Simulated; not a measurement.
# OsMgSr2O6, PBE +U: a self-consistent calculation at fixed positions

Program: an electronic-structure code (development build), plane waves with its own PAW datasets. The cell is a known structure type with other elements put in, at an estimated volume. It was generated, and needn't be a real material.

## Input

Lengths are in Å, energies in eV and positions fractional. Keys for the starting density, mixing and convergence are left out.

```yaml
crystal:
  lattice:
    - [0.0, 4.06156246, 4.06156246]
    - [4.06156246, 0.0, 4.06156246]
    - [4.06156246, 4.06156246, 0.0]
  atoms:
    - { symbol: Os, position: [0.0, 0.0, 0.0], spin: 2.0 }
    - { symbol: Mg, position: [0.5, 0.5, 0.5] }
    - { symbol: Sr, position: [0.25, 0.25, 0.25] }
    - { symbol: Sr, position: [0.75, 0.75, 0.75] }
    - { symbol: O, position: [0.758521199, 0.241478801, 0.241478801] }
    - { symbol: O, position: [0.241478801, 0.758521199, 0.758521199] }
    - { symbol: O, position: [0.241478801, 0.758521199, 0.241478801] }
    - { symbol: O, position: [0.758521199, 0.241478801, 0.758521199] }
    - { symbol: O, position: [0.241478801, 0.241478801, 0.758521199] }
    - { symbol: O, position: [0.758521199, 0.758521199, 0.241478801] }
kpoints:
  mp_grid: { grid: [4, 4, 4], shift: [0.0, 0.0, 0.0] }
magnetization:
  spin_polarized: true
scf:
  occupations: { method: fermi_dirac, width: 0.0364 }
hamiltonian:
  pseudopotentials: { kind: paw }
  xc: pbe
  hubbard:
    projectors: all-electron-ortho-atomic
    sites: [{ species: Os, l: d, u_eff: 2.23 }]
basis:
  ecutwfc: 420
```

## Result

- Free energy: -23806.2710 eV per cell, -2380.6271 eV per atom (its zero depends on the PAW datasets)
- Energy extrapolated to zero smearing: -23806.2630 eV per cell
- Valence electrons: 82
- k-points at the start of the run: 8
- Spin: collinear
- Total spin moment of the cell: about 2.0 μB

Electrons near each atom are the smooth valence density's integral over a sphere (radii in Å: Os 1.40, Mg 1.40, Sr 1.40, O 0.95). The spheres may overlap, only waves up to 11 Å⁻¹ are summed, and the values aren't ionic charges. The spin moments are the program's own, from other spheres that don't overlap.

| Atom | Electrons | Spin moment, μB |
|---|---|---|
| Os 1 | 15.47 | 0.97 |
| Mg 2 | 9.52 | 0.00 |
| Sr 3 | 7.98 | 0.01 |
| Sr 4 | 7.98 | 0.01 |
| O 5 | 5.68 | 0.06 |
| O 6 | 5.68 | 0.06 |
| O 7 | 5.68 | 0.06 |
| O 8 | 5.68 | 0.06 |
| O 9 | 5.68 | 0.06 |
| O 10 | 5.68 | 0.06 |

Eigenvalues of the Hubbard occupation matrices (spin up; spin down):

- Os 1 5d: 0.48 0.48 0.87 0.87 0.87; 0.42 0.42 0.42 0.45 0.45

Long-wave Fourier components of the smooth valence density, as its integral over the cell times exp(-iG·r), in electrons:

| h k l | d, Å | Re | Im |
|---|---|---|---|
| 0 0 1 | 4.690 | 5.52 | 0.00 |
| 0 1 0 | 4.690 | 5.52 | 0.00 |
| 1 0 0 | 4.690 | 5.52 | 0.00 |
| 1 1 1 | 4.690 | 5.52 | 0.00 |
| 0 1 1 | 4.062 | 17.2 | 0.00 |
| 1 0 1 | 4.062 | 17.2 | 0.00 |
| 1 1 0 | 4.062 | 17.2 | 0.00 |
| 0 1 -1 | 2.872 | 15.4 | 0.00 |
| 1 0 -1 | 2.872 | 15.4 | 0.00 |
| 1 1 2 | 2.872 | 15.4 | 0.00 |
| 1 2 1 | 2.872 | 15.4 | 0.00 |
| 1 -1 0 | 2.872 | 15.4 | 0.00 |
| 2 1 1 | 2.872 | 15.4 | 0.00 |
| 0 1 2 | 2.449 | 0.12 | 0.00 |

This state isn't known to be the ground state.
